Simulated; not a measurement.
# F4Ho2Na2, PBEsol: a self-consistent calculation at fixed positions

Program: an electronic-structure code (development build), plane waves with its own PAW datasets. The cell is a known structure type with other elements put in, then strained and with its atoms displaced. It was generated, and needn't be a real material.

## Input

Lengths are in Å, energies in eV and positions fractional. Keys for the starting density, mixing and convergence are left out.

```yaml
crystal:
  lattice:
    - [0.000928, 4.616734, -0.001141]
    - [4.618888, 0.000928, 0.000586]
    - [2.309247, 2.310119, -5.209702]
  atoms:
    - { symbol: F, position: [0.209129, 0.221508, 0.556663] }
    - { symbol: F, position: [0.968383, 0.467971, 0.061673] }
    - { symbol: F, position: [0.524559, 0.006904, 0.951232] }
    - { symbol: F, position: [0.793803, 0.779001, 0.436085] }
    - { symbol: Ho, position: [0.002136, 0.003024, 0.994804] }
    - { symbol: Ho, position: [0.744193, 0.248653, 0.506862] }
    - { symbol: Na, position: [0.498918, 0.505329, 0.992805] }
    - { symbol: Na, position: [0.260206, 0.770557, 0.495624] }
kpoints:
  mp_grid: { grid: [4, 4, 4], shift: [0.0, 0.0, 0.0] }
magnetization:
  spin_polarized: false
scf:
  occupations: { method: fermi_dirac }
  lower_state_search: "off"
hamiltonian:
  pseudopotentials: { kind: paw }
  xc: pbesol
basis:
  ecutwfc: 420
```

## Result

- Free energy: -28572.6118 eV per cell, -3571.5765 eV per atom (its zero depends on the PAW datasets)
- Energy extrapolated to zero smearing: -28571.9840 eV per cell
- Valence electrons: 88
- k-points at the start of the run: 36
- Spin: not polarised

Electrons near each atom are the smooth valence density's integral over a sphere (radii in Å: F 0.96, Ho 1.40, Na 1.40). The spheres may overlap, only waves up to 11 Å⁻¹ are summed, and the values aren't ionic charges.

| Atom | Electrons |
|---|---|
| F 1 | 6.74 |
| F 2 | 6.73 |
| F 3 | 6.74 |
| F 4 | 6.73 |
| Ho 5 | 19.25 |
| Ho 6 | 19.24 |
| Na 7 | 8.51 |
| Na 8 | 8.50 |

Long-wave Fourier components of the smooth valence density, as its integral over the cell times exp(-iG·r), in electrons:

| h k l | d, Å | Re | Im |
|---|---|---|---|
| 0 0 1 | 5.209 | 0.14 | 0.77 |
| 0 1 0 | 4.223 | 12.4 | -10.6 |
| 0 1 1 | 4.222 | 11.1 | 11.9 |
| 1 0 1 | 4.222 | 10.5 | -11.1 |
| 1 0 0 | 4.220 | 11.1 | 10.8 |
| 1 1 1 | 3.266 | 0.10 | 0.70 |
| 1 -1 0 | 3.265 | 0.01 | 0.06 |
| 0 1 -1 | 2.776 | -0.06 | 1.95 |
| 1 0 2 | 2.776 | 1.98 | 1.29 |
| 0 1 2 | 2.776 | 0.38 | -0.92 |
| 1 0 -1 | 2.775 | 1.57 | -1.50 |
| 1 1 2 | 2.767 | 19.2 | -1.13 |
| 1 -1 1 | 2.767 | 18.8 | 2.27 |
| 1 1 0 | 2.767 | 19.4 | -2.14 |

This state isn't known to be the ground state.
